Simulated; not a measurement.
# RbZn4As3, a composed functional: a self-consistent calculation at fixed positions

Program: an electronic-structure code (development build), plane waves with its own PAW datasets. The cell is strained, with displaced atoms. It was generated, and needn't be a real material.

## Input

Lengths are in Å, energies in eV and positions fractional. Keys for the starting density, mixing and convergence are left out.

```yaml
crystal:
  lattice:
    - [4.152264, 0.054744, 0.014661]
    - [0.054744, 4.124816, -0.051903]
    - [0.036394, -0.128842, 10.3836]
  atoms:
    - { symbol: Rb, position: [0.002951, 0.029717, 0.495027] }
    - { symbol: Zn, position: [0.063773, 0.517036, 0.152213] }
    - { symbol: Zn, position: [0.493076, 0.018249, 0.161889] }
    - { symbol: Zn, position: [0.022474, 0.492646, 0.834997] }
    - { symbol: Zn, position: [0.521932, 0.970903, 0.840299] }
    - { symbol: As, position: [0.509523, 0.564922, 0.291746] }
    - { symbol: As, position: [0.509461, 0.47651, 0.699145] }
    - { symbol: As, position: [0.973371, 0.972503, 0.997621] }
kpoints:
  mp_grid: { grid: [4, 5, 2], shift: [0.0, 0.0, 0.0] }
magnetization:
  spin_polarized: false
scf:
  occupations: { method: gaussian, width: 0.0169 }
  lower_state_search: "off"
hamiltonian:
  pseudopotentials: { kind: paw }
  xc: { exchange: { pbe: 0.18, rpbe: 0.82 }, correlation: pbesol }
basis:
  ecutwfc: 420
```

## Result

- Free energy: -31199.1586 eV per cell, -3899.8948 eV per atom (its zero depends on the PAW datasets)
- Energy extrapolated to zero smearing: -31199.1586 eV per cell
- Valence electrons: 102
- k-points at the start of the run: 22
- Spin: not polarised

Electrons near each atom are the smooth valence density's integral over a sphere (radii in Å: Rb 1.40, Zn 1.40, As 1.40). The spheres may overlap, only waves up to 11 Å⁻¹ are summed, and the values aren't ionic charges.

| Atom | Electrons |
|---|---|
| Rb 1 | 7.47 |
| Zn 2 | 11.33 |
| Zn 3 | 11.35 |
| Zn 4 | 11.26 |
| Zn 5 | 11.29 |
| As 6 | 14.23 |
| As 7 | 14.20 |
| As 8 | 14.25 |

Long-wave Fourier components of the smooth valence density, as its integral over the cell times exp(-iG·r), in electrons:

| h k l | d, Å | Re | Im |
|---|---|---|---|
| 0 0 1 | 10.381 | 22.7 | 0.14 |
| 0 0 2 | 5.191 | -19.7 | -1.00 |
| 1 0 0 | 4.151 | -7.32 | -0.93 |
| 0 1 0 | 4.123 | -5.74 | 5.25 |
| 0 1 -1 | 3.865 | 7.38 | 4.27 |
| 1 0 1 | 3.864 | 9.20 | 0.61 |
| 1 0 -1 | 3.844 | 15.9 | -1.93 |
| 0 1 1 | 3.799 | 17.1 | 1.87 |
| 0 0 3 | 3.460 | -12.7 | -0.30 |
| 0 1 -2 | 3.269 | 35.7 | -4.32 |
| 1 0 2 | 3.254 | 29.9 | 3.62 |
| 1 0 -2 | 3.230 | 36.8 | 0.45 |
| 0 1 2 | 3.189 | 26.9 | 0.76 |
| 1 1 0 | 2.965 | 0.12 | 3.97 |

This state isn't known to be the ground state.
